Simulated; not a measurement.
# Br2Ag2Rb2S6, r2SCAN: a self-consistent calculation at fixed positions

Program: an electronic-structure code (development build), plane waves with its own PAW datasets. The cell is a known structure type with other elements put in, at an estimated volume. It was generated, and needn't be a real material.

## Input

Lengths are in Å, energies in eV and positions fractional. Keys for the starting density, mixing and convergence are left out.

```yaml
crystal:
  lattice:
    - [4.133079, 0.0, 0.0]
    - [2.06654, -7.327232, 0.0]
    - [0.0, 0.0, -10.595806]
  atoms:
    - { symbol: Br, position: [0.45505, 0.0899, 0.25] }
    - { symbol: Br, position: [0.54495, 0.9101, 0.75] }
    - { symbol: Ag, position: [0.0, 0.0, 0.5] }
    - { symbol: Ag, position: [0.0, 0.0, 0.0] }
    - { symbol: Rb, position: [0.74088, 0.51824, 0.25] }
    - { symbol: Rb, position: [0.25912, 0.48176, 0.75] }
    - { symbol: S, position: [0.0605, 0.879, 0.25] }
    - { symbol: S, position: [0.9395, 0.121, 0.75] }
    - { symbol: S, position: [0.3762, 0.2476, 0.4609] }
    - { symbol: S, position: [0.6238, 0.7524, 0.9609] }
    - { symbol: S, position: [0.6238, 0.7524, 0.5391] }
    - { symbol: S, position: [0.3762, 0.2476, 0.0391] }
kpoints:
  mp_grid: { grid: [5, 3, 2], shift: [0.0, 0.5, 0.0] }
magnetization:
  spin_polarized: false
scf:
  occupations: { method: gaussian, width: 0.0887 }
  lower_state_search: "off"
hamiltonian:
  pseudopotentials: { kind: paw }
  xc: r2scan
basis:
  ecutwfc: 500
```

## Result

- Free energy: -32781.2866 eV per cell, -2731.7739 eV per atom (its zero depends on the PAW datasets)
- Energy extrapolated to zero smearing: -32781.2521 eV per cell
- Valence electrons: 106
- k-points at the start of the run: 16
- Spin: not polarised

Electrons near each atom are the smooth valence density's integral over a sphere (radii in Å: Br 1.40, Ag 1.40, Rb 1.40, S 1.32). The spheres may overlap, only waves up to 11 Å⁻¹ are summed, and the values aren't ionic charges.

| Atom | Electrons |
|---|---|
| Br 1 | 5.95 |
| Br 2 | 5.95 |
| Ag 3 | 17.88 |
| Ag 4 | 17.88 |
| Rb 5 | 7.46 |
| Rb 6 | 7.46 |
| S 7 | 5.13 |
| S 8 | 5.13 |
| S 9 | 5.09 |
| S 10 | 5.09 |
| S 11 | 5.09 |
| S 12 | 5.09 |

Long-wave Fourier components of the smooth valence density, as its integral over the cell times exp(-iG·r), in electrons:

| h k l | d, Å | Re | Im |
|---|---|---|---|
| 0 1 0 | 7.327 | 37.9 | 0.00 |
| 0 1 1 | 6.027 | -2.28 | 0.00 |
| 0 1 -1 | 6.027 | 2.28 | 0.00 |
| 0 0 2 | 5.298 | 16.7 | 0.00 |
| 0 1 2 | 4.293 | 29.4 | 0.00 |
| 0 1 -2 | 4.293 | 29.4 | 0.00 |
| 1 0 0 | 3.978 | 17.7 | 0.00 |
| 1 1 0 | 3.978 | 17.7 | 0.00 |
| 1 0 1 | 3.724 | 3.33 | 0.00 |
| 1 0 -1 | 3.724 | -3.33 | 0.00 |
| 1 1 1 | 3.724 | -3.33 | 0.00 |
| 1 1 -1 | 3.724 | 3.33 | 0.00 |
| 0 2 0 | 3.664 | 28.2 | 0.00 |
| 0 2 1 | 3.462 | -1.95 | 0.00 |

This state isn't known to be the ground state.
